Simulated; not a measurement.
# AuBe2, revPBE with spin-orbit coupling: a self-consistent calculation at fixed positions

Program: an electronic-structure code (development build), plane waves with its own PAW datasets. The cell is a known structure type with other elements put in, at an estimated volume. It was generated, and needn't be a real material.

## Input

Lengths are in Å, energies in eV and positions fractional. Keys for the starting density, mixing and convergence are left out.

```yaml
crystal:
  lattice:
    - [0.0, 2.7022, 2.7022]
    - [2.7022, 0.0, 2.7022]
    - [2.7022, 2.7022, 0.0]
  atoms:
    - { symbol: Au, position: [0.0, 0.0, 0.0] }
    - { symbol: Be, position: [0.25, 0.25, 0.25] }
    - { symbol: Be, position: [0.75, 0.75, 0.75] }
kpoints:
  mp_grid: { grid: [6, 6, 6], shift: [0.0, 0.0, 0.0] }
magnetization:
  noncollinear: true
  spin_orbit: true
scf:
  occupations: { method: cold, width: 0.0182 }
hamiltonian:
  pseudopotentials: { kind: paw_fr }
  xc: revpbe
basis:
  ecutwfc: 420
```

## Result

- Free energy: -13383.5159 eV per cell, -4461.1720 eV per atom (its zero depends on the PAW datasets)
- Energy extrapolated to zero smearing: -13383.5159 eV per cell
- Valence electrons: 23
- k-points at the start of the run: 16
- Spin: spinor wavefunctions, with every site's spin moment under 0.01 μB

Electrons near each atom are the smooth valence density's integral over a sphere (radii in Å: Au 1.40, Be 1.31). The spheres may overlap, only waves up to 11 Å⁻¹ are summed, and the values aren't ionic charges.

| Atom | Electrons |
|---|---|
| Au 1 | 18.22 |
| Be 2 | 2.12 |
| Be 3 | 2.12 |

Long-wave Fourier components of the smooth valence density, as its integral over the cell times exp(-iG·r), in electrons:

| h k l | d, Å | Re | Im |
|---|---|---|---|
| 0 0 1 | 3.120 | 12.0 | 0.00 |
| 0 1 0 | 3.120 | 12.0 | 0.00 |
| 1 0 0 | 3.120 | 12.0 | 0.00 |
| 1 1 1 | 3.120 | 12.0 | 0.00 |
| 0 1 1 | 2.702 | 9.77 | 0.00 |
| 1 0 1 | 2.702 | 9.77 | 0.00 |
| 1 1 0 | 2.702 | 9.77 | 0.00 |
| 1 1 2 | 1.911 | 6.41 | 0.00 |
| 1 2 1 | 1.911 | 6.41 | 0.00 |
| 1 -1 0 | 1.911 | 6.41 | 0.00 |
| 2 1 1 | 1.911 | 6.41 | 0.00 |
| 0 1 -1 | 1.911 | 6.41 | 0.00 |
| 1 0 -1 | 1.911 | 6.41 | 0.00 |
| 1 2 2 | 1.629 | 4.57 | 0.00 |

This state isn't known to be the ground state.
